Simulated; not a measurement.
# F6TiAg, PBEsol: a self-consistent calculation at fixed positions

Program: an electronic-structure code (development build), plane waves with its own PAW datasets. The cell is a slab in vacuum. It was generated, and needn't be a real material.

## Input

Lengths are in Å, energies in eV and positions fractional. Keys for the starting density, mixing and convergence are left out.

```yaml
crystal:
  lattice:
    - [5.226578, 0.0, 0.0]
    - [-2.263418, 4.689432, 0.0]
    - [0.0, 0.0, 20.72949682]
  atoms:
    - { symbol: F, position: [0.481244, 0.818172, 0.46687023] }
    - { symbol: F, position: [0.140082, 0.551486, 0.58995628] }
    - { symbol: Ti, position: [0.458245, 0.50427, 0.41004372] }
    - { symbol: F, position: [0.175351, 0.212791, 0.47097986] }
    - { symbol: F, position: [0.459627, 0.108773, 0.58367096] }
    - { symbol: F, position: [0.722703, 0.499244, 0.46440969] }
    - { symbol: F, position: [0.851588, 0.944833, 0.58233208] }
    - { symbol: Ag, position: [0.818415, 0.239118, 0.52753841] }
kpoints:
  mp_grid: { grid: [4, 4, 1], shift: [0.0, 0.0, 0.0] }
magnetization:
  spin_polarized: false
scf:
  occupations: { method: cold, width: 0.2215 }
  lower_state_search: "off"
hamiltonian:
  pseudopotentials: { kind: paw }
  xc: pbesol
efield:
  axis: 3
  dipole_correction: true
basis:
  ecutwfc: 420
```

## Result

- Free energy: -14789.5619 eV per cell, -1848.6952 eV per atom (its zero depends on the PAW datasets)
- Energy extrapolated to zero smearing: -14789.5527 eV per cell
- Valence electrons: 73
- k-points at the start of the run: 10
- Spin: not polarised

Electrons near each atom are the smooth valence density's integral over a sphere (radii in Å: F 0.96, Ti 1.40, Ag 1.40). The spheres may overlap, only waves up to 11 Å⁻¹ are summed, and the values aren't ionic charges.

| Atom | Electrons |
|---|---|
| F 1 | 6.60 |
| F 2 | 6.44 |
| Ti 3 | 11.17 |
| F 4 | 6.60 |
| F 5 | 6.47 |
| F 6 | 6.71 |
| F 7 | 6.50 |
| Ag 8 | 18.02 |

Long-wave Fourier components of the smooth valence density, as the integral over the cell of the density times exp(-iG·r), in electrons:

| h k l | d, Å | Re | Im |
|---|---|---|---|
| 0 0 1 | 20.730 | -66.9 | 3.59 |
| 0 0 2 | 10.365 | 50.6 | -6.21 |
| 0 0 3 | 6.910 | -29.4 | 6.82 |
| 0 0 4 | 5.182 | 9.24 | -4.87 |
| 1 0 0 | 4.707 | -5.30 | 10.1 |
| 0 1 0 | 4.689 | -5.44 | -15.5 |
| 1 0 1 | 4.590 | 1.62 | -2.65 |
| 1 0 -1 | 4.590 | 6.67 | -18.2 |
| 0 1 1 | 4.574 | 7.09 | 23.0 |
| 0 1 -1 | 4.574 | 1.70 | 7.43 |
| 1 -1 0 | 4.418 | -4.63 | 12.2 |
| 1 -1 1 | 4.321 | 4.30 | -21.0 |
| 1 -1 -1 | 4.321 | 6.01 | -1.76 |
| 1 0 2 | 4.286 | 3.72 | -2.17 |

This state isn't known to be the ground state.
